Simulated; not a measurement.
# Nd4N2O6Al2, PBE: a self-consistent calculation at fixed positions

Program: an electronic-structure code (development build), plane waves with its own PAW datasets. The cell is strained, with displaced atoms. It was generated, and needn't be a real material.

## Input

Lengths are in Å, energies in eV and positions fractional. Keys for the starting density, mixing and convergence are left out.

```yaml
crystal:
  lattice:
    - [-1.746882, 1.988416, 6.341201]
    - [3.684178, 0.019589, 0.050505]
    - [0.039179, 7.556845, 0.128905]
  atoms:
    - { symbol: Nd, position: [0.301331, 0.653649, 0.176506] }
    - { symbol: Nd, position: [0.315102, 0.672245, 0.66897] }
    - { symbol: "N", position: [0.344533, 0.176289, 0.910543] }
    - { symbol: "N", position: [0.340291, 0.158676, 0.405646] }
    - { symbol: O, position: [0.027933, 0.017296, 0.245591] }
    - { symbol: O, position: [0.011901, 0.005821, 0.754505] }
    - { symbol: O, position: [0.011928, 0.488422, 0.998305] }
    - { symbol: O, position: [0.024564, 0.518137, 0.489812] }
    - { symbol: Al, position: [0.988798, 0.974736, 0.000928] }
    - { symbol: Al, position: [0.987555, 0.987699, 0.494949] }
    - { symbol: O, position: [0.662113, 0.855328, 0.575183] }
    - { symbol: O, position: [0.668634, 0.791174, 0.083611] }
    - { symbol: Nd, position: [0.72323, 0.377775, 0.321173] }
    - { symbol: Nd, position: [0.738004, 0.363327, 0.814364] }
kpoints:
  mp_grid: { grid: [3, 5, 3], shift: [0.0, 0.0, 0.0] }
magnetization:
  spin_polarized: false
scf:
  occupations: { method: fermi_dirac }
  lower_state_search: "off"
hamiltonian:
  pseudopotentials: { kind: paw }
  xc: pbe
basis:
  ecutwfc: 420
```

## Result

- Free energy: -34586.1908 eV per cell, -2470.4422 eV per atom (its zero depends on the PAW datasets)
- Energy extrapolated to zero smearing: -34585.1026 eV per cell
- Valence electrons: 108
- k-points at the start of the run: 23
- Spin: not polarised

Electrons near each atom are the smooth valence density's integral over a sphere (radii in Å: Nd 1.40, N 1.02, O 0.95, Al 1.40). The spheres may overlap, only waves up to 11 Å⁻¹ are summed, and the values aren't ionic charges.

| Atom | Electrons |
|---|---|
| Nd 1 | 11.54 |
| Nd 2 | 11.56 |
| N 3 | 4.71 |
| N 4 | 4.74 |
| O 5 | 5.81 |
| O 6 | 5.79 |
| O 7 | 5.82 |
| O 8 | 5.82 |
| Al 9 | 3.83 |
| Al 10 | 3.71 |
| O 11 | 5.69 |
| O 12 | 5.67 |
| Nd 13 | 11.59 |
| Nd 14 | 11.57 |

Long-wave Fourier components of the smooth valence density, as its integral over the cell times exp(-iG·r), in electrons:

| h k l | d, Å | Re | Im |
|---|---|---|---|
| 0 0 1 | 7.171 | -0.67 | -0.84 |
| 1 0 0 | 6.330 | 4.61 | 0.68 |
| 1 0 1 | 5.726 | 0.26 | 0.22 |
| 1 0 -1 | 4.141 | 2.45 | 0.32 |
| 1 0 2 | 3.653 | -9.43 | 4.39 |
| 0 0 2 | 3.586 | -9.31 | -1.28 |
| 0 1 0 | 3.562 | -9.31 | 3.43 |
| 1 -1 0 | 3.511 | -9.12 | 1.62 |
| 0 1 1 | 3.312 | -0.79 | 0.94 |
| 2 0 1 | 3.306 | -2.68 | 1.86 |
| 1 -1 1 | 3.266 | 0.99 | -1.89 |
| 2 0 0 | 3.165 | -12.0 | 0.43 |
| 0 1 -1 | 3.081 | -1.91 | -2.54 |
| 1 -1 -1 | 3.052 | 3.04 | 1.42 |

This state isn't known to be the ground state.
